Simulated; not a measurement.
# H4Te2N2, PBEsol with spin-orbit coupling: a self-consistent calculation at fixed positions

Program: an electronic-structure code (development build), plane waves with its own PAW datasets. The cell is a known structure type with other elements put in, then strained and with its atoms displaced. It was generated, and needn't be a real material.

## Input

Lengths are in Å, energies in eV and positions fractional. Keys for the starting density, mixing and convergence are left out.

```yaml
crystal:
  lattice:
    - [4.513279, 0.011378, 0.020539]
    - [0.009686, 3.77451, -0.000754]
    - [-0.591171, -0.002756, 5.951363]
  atoms:
    - { symbol: H, position: [0.287968, 0.038969, 0.876896] }
    - { symbol: H, position: [0.703964, 0.548241, 0.113495] }
    - { symbol: H, position: [0.717666, 0.955717, 0.110734] }
    - { symbol: H, position: [0.288685, 0.450441, 0.885905] }
    - { symbol: Te, position: [0.236261, 0.260984, 0.297192] }
    - { symbol: Te, position: [0.776765, 0.762246, 0.709569] }
    - { symbol: "N", position: [0.283289, 0.249896, 0.776023] }
    - { symbol: "N", position: [0.704393, 0.760586, 0.216592] }
kpoints:
  mp_grid: { grid: [4, 5, 3], shift: [0.0, 0.0, 0.0] }
magnetization:
  noncollinear: true
  spin_orbit: true
scf:
  occupations: { method: fermi_dirac }
hamiltonian:
  pseudopotentials: { kind: paw_fr }
  xc: pbesol
basis:
  ecutwfc: 420
```

## Result

- Free energy: -14622.9148 eV per cell, -1827.8643 eV per atom (its zero depends on the PAW datasets)
- Energy extrapolated to zero smearing: -14622.8371 eV per cell
- Valence electrons: 46
- k-points at the start of the run: 31
- Spin: spinor wavefunctions, with every site's spin moment under 0.01 μB

Electrons near each atom are the smooth valence density's integral over a sphere (radii in Å: H 0.66, Te 1.40, N 1.02). The spheres may overlap, only waves up to 11 Å⁻¹ are summed, and the values aren't ionic charges.

| Atom | Electrons |
|---|---|
| H 1 | 1.00 |
| H 2 | 0.98 |
| H 3 | 1.05 |
| H 4 | 1.00 |
| Te 5 | 13.80 |
| Te 6 | 13.81 |
| N 7 | 5.08 |
| N 8 | 5.09 |

Long-wave Fourier components of the smooth valence density, as its integral over the cell times exp(-iG·r), in electrons:

| h k l | d, Å | Re | Im |
|---|---|---|---|
| 0 0 1 | 5.954 | -3.25 | 0.24 |
| 1 0 0 | 4.493 | 0.30 | -0.20 |
| 0 1 0 | 3.775 | 0.37 | 0.01 |
| 1 0 -1 | 3.761 | 10.2 | -0.48 |
| 1 0 1 | 3.434 | -12.5 | 1.71 |
| 0 1 -1 | 3.188 | 11.3 | -0.59 |
| 0 1 1 | 3.187 | -11.2 | 1.76 |
| 0 0 2 | 2.977 | -21.8 | 0.39 |
| 1 1 0 | 2.897 | -24.9 | 2.00 |
| 1 -1 0 | 2.883 | 24.9 | 1.04 |
| 1 1 -1 | 2.670 | 6.37 | -0.57 |
| 1 -1 -1 | 2.658 | -6.66 | -0.30 |
| 1 0 -2 | 2.597 | -12.8 | 0.06 |
| 1 1 1 | 2.545 | -0.50 | -0.39 |

This state isn't known to be the ground state.
